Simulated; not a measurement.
# TlC, a composed functional: a self-consistent calculation at fixed positions

Program: an electronic-structure code (development build), plane waves with its own PAW datasets. The cell matches entry 4031661 of the Crystallography Open Database, at 1.050 times its volume per atom.

## Input

Lengths are in Å, energies in eV and positions fractional. Keys for the starting density, mixing and convergence are left out.

```yaml
crystal:
  lattice:
    - [4.058913, 0.0, 0.0]
    - [0.0, 4.058913, 0.0]
    - [0.0, 0.0, 4.058913]
  atoms:
    - { symbol: Tl, position: [0.0, 0.0, 0.0] }
    - { symbol: C, position: [0.5, 0.5, 0.5] }
kpoints:
  mp_grid: { grid: [5, 5, 5], shift: [0.0, 0.0, 0.0] }
magnetization:
  spin_polarized: false
scf:
  occupations: { method: gaussian, width: 0.02 }
  lower_state_search: "off"
hamiltonian:
  pseudopotentials: { kind: paw }
  xc: { exchange: { rpw86: 0.74, slater: 0.26 }, correlation: pbesol }
basis:
  ecutwfc: 420
```

## Result

- Free energy: -11663.4722 eV per cell, -5831.7361 eV per atom (its zero depends on the PAW datasets)
- Energy extrapolated to zero smearing: -11663.4708 eV per cell
- Valence electrons: 17
- k-points at the start of the run: 10
- Spin: not polarised

Electrons near each atom are the smooth valence density's integral over a sphere (radii in Å: Tl 1.40, C 1.06). The spheres may overlap, only waves up to 11 Å⁻¹ are summed, and the values aren't ionic charges.

| Atom | Electrons |
|---|---|
| Tl 1 | 11.06 |
| C 2 | 2.91 |

Long-wave Fourier components of the smooth valence density, as its integral over the cell times exp(-iG·r), in electrons:

| h k l | d, Å | Re | Im |
|---|---|---|---|
| 0 0 1 | 4.059 | 6.00 | 0.00 |
| 0 1 0 | 4.059 | 6.00 | 0.00 |
| 1 0 0 | 4.059 | 6.00 | 0.00 |
| 0 1 1 | 2.870 | 8.55 | 0.00 |
| 0 1 -1 | 2.870 | 8.55 | 0.00 |
| 1 0 1 | 2.870 | 8.55 | 0.00 |
| 1 0 -1 | 2.870 | 8.55 | 0.00 |
| 1 1 0 | 2.870 | 8.55 | 0.00 |
| 1 -1 0 | 2.870 | 8.55 | 0.00 |
| 1 1 1 | 2.343 | 3.64 | 0.00 |
| 1 1 -1 | 2.343 | 3.64 | 0.00 |
| 1 -1 1 | 2.343 | 3.64 | 0.00 |
| 1 -1 -1 | 2.343 | 3.64 | 0.00 |
| 0 0 2 | 2.030 | 5.00 | 0.00 |

This state isn't known to be the ground state.
